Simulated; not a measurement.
# Cs2AgAuCl6, PBE: a self-consistent calculation at fixed positions

Program: an electronic-structure code (development build), plane waves with its own PAW datasets. The cell is strained, with displaced atoms. It was generated, and needn't be a real material.

## Input

Lengths are in Å, energies in eV and positions fractional. Keys for the starting density, mixing and convergence are left out.

```yaml
crystal:
  lattice:
    - [0.005258, 5.430158, 5.06439]
    - [5.436765, -0.095315, 5.164963]
    - [5.273615, 5.36758, 0.067835]
  atoms:
    - { symbol: Cs, position: [0.298272, 0.212646, 0.246655] }
    - { symbol: Cs, position: [0.765954, 0.765361, 0.710885] }
    - { symbol: Ag, position: [0.497879, 0.481049, 0.513842] }
    - { symbol: Au, position: [0.015581, 0.002346, 0.972417] }
    - { symbol: Cl, position: [0.756804, 0.249075, 0.231631] }
    - { symbol: Cl, position: [0.208753, 0.793343, 0.281685] }
    - { symbol: Cl, position: [0.24537, 0.767206, 0.754058] }
    - { symbol: Cl, position: [0.75095, 0.247711, 0.756674] }
    - { symbol: Cl, position: [0.273668, 0.268554, 0.725367] }
    - { symbol: Cl, position: [0.744603, 0.754443, 0.256479] }
kpoints:
  mp_grid: { grid: [3, 3, 3], shift: [0.5, 0.5, 0.5] }
magnetization:
  spin_polarized: false
scf:
  occupations: { method: fermi_dirac }
  lower_state_search: "off"
hamiltonian:
  pseudopotentials: { kind: paw }
  xc: pbe
basis:
  ecutwfc: 420
```

## Result

- Free energy: -38568.1897 eV per cell, -3856.8190 eV per atom (its zero depends on the PAW datasets)
- Energy extrapolated to zero smearing: -38568.1425 eV per cell
- Valence electrons: 98
- k-points at the start of the run: 14
- Spin: not polarised

Electrons near each atom are the smooth valence density's integral over a sphere (radii in Å: Cs 1.40, Ag 1.40, Au 1.40, Cl 1.28). The spheres may overlap, only waves up to 11 Å⁻¹ are summed, and the values aren't ionic charges.

| Atom | Electrons |
|---|---|
| Cs 1 | 6.69 |
| Cs 2 | 6.69 |
| Ag 3 | 17.97 |
| Au 4 | 17.57 |
| Cl 5 | 6.13 |
| Cl 6 | 6.14 |
| Cl 7 | 6.18 |
| Cl 8 | 6.15 |
| Cl 9 | 6.29 |
| Cl 10 | 6.17 |

Long-wave Fourier components of the smooth valence density, as the integral over the cell of the density times exp(-iG·r), in electrons:

| h k l | d, Å | Re | Im |
|---|---|---|---|
| 0 1 0 | 6.241 | 3.91 | -2.30 |
| 1 1 1 | 6.100 | -0.11 | 0.37 |
| 1 0 0 | 6.080 | -0.78 | -1.28 |
| 0 0 1 | 5.992 | -3.21 | 4.10 |
| 1 0 1 | 5.445 | 31.8 | 1.19 |
| 0 1 1 | 5.349 | 31.0 | -2.26 |
| 1 1 0 | 5.079 | 31.2 | 2.68 |
| 1 -1 0 | 3.872 | 27.9 | -7.59 |
| 1 1 2 | 3.761 | 27.4 | 5.47 |
| 1 2 1 | 3.744 | 26.9 | 3.29 |
| 0 1 -1 | 3.724 | 26.5 | 0.24 |
| 2 1 1 | 3.704 | 27.0 | -0.38 |
| 1 0 -1 | 3.625 | 25.7 | -1.34 |
| 1 -1 1 | 3.298 | -5.04 | 3.85 |

This state isn't known to be the ground state.
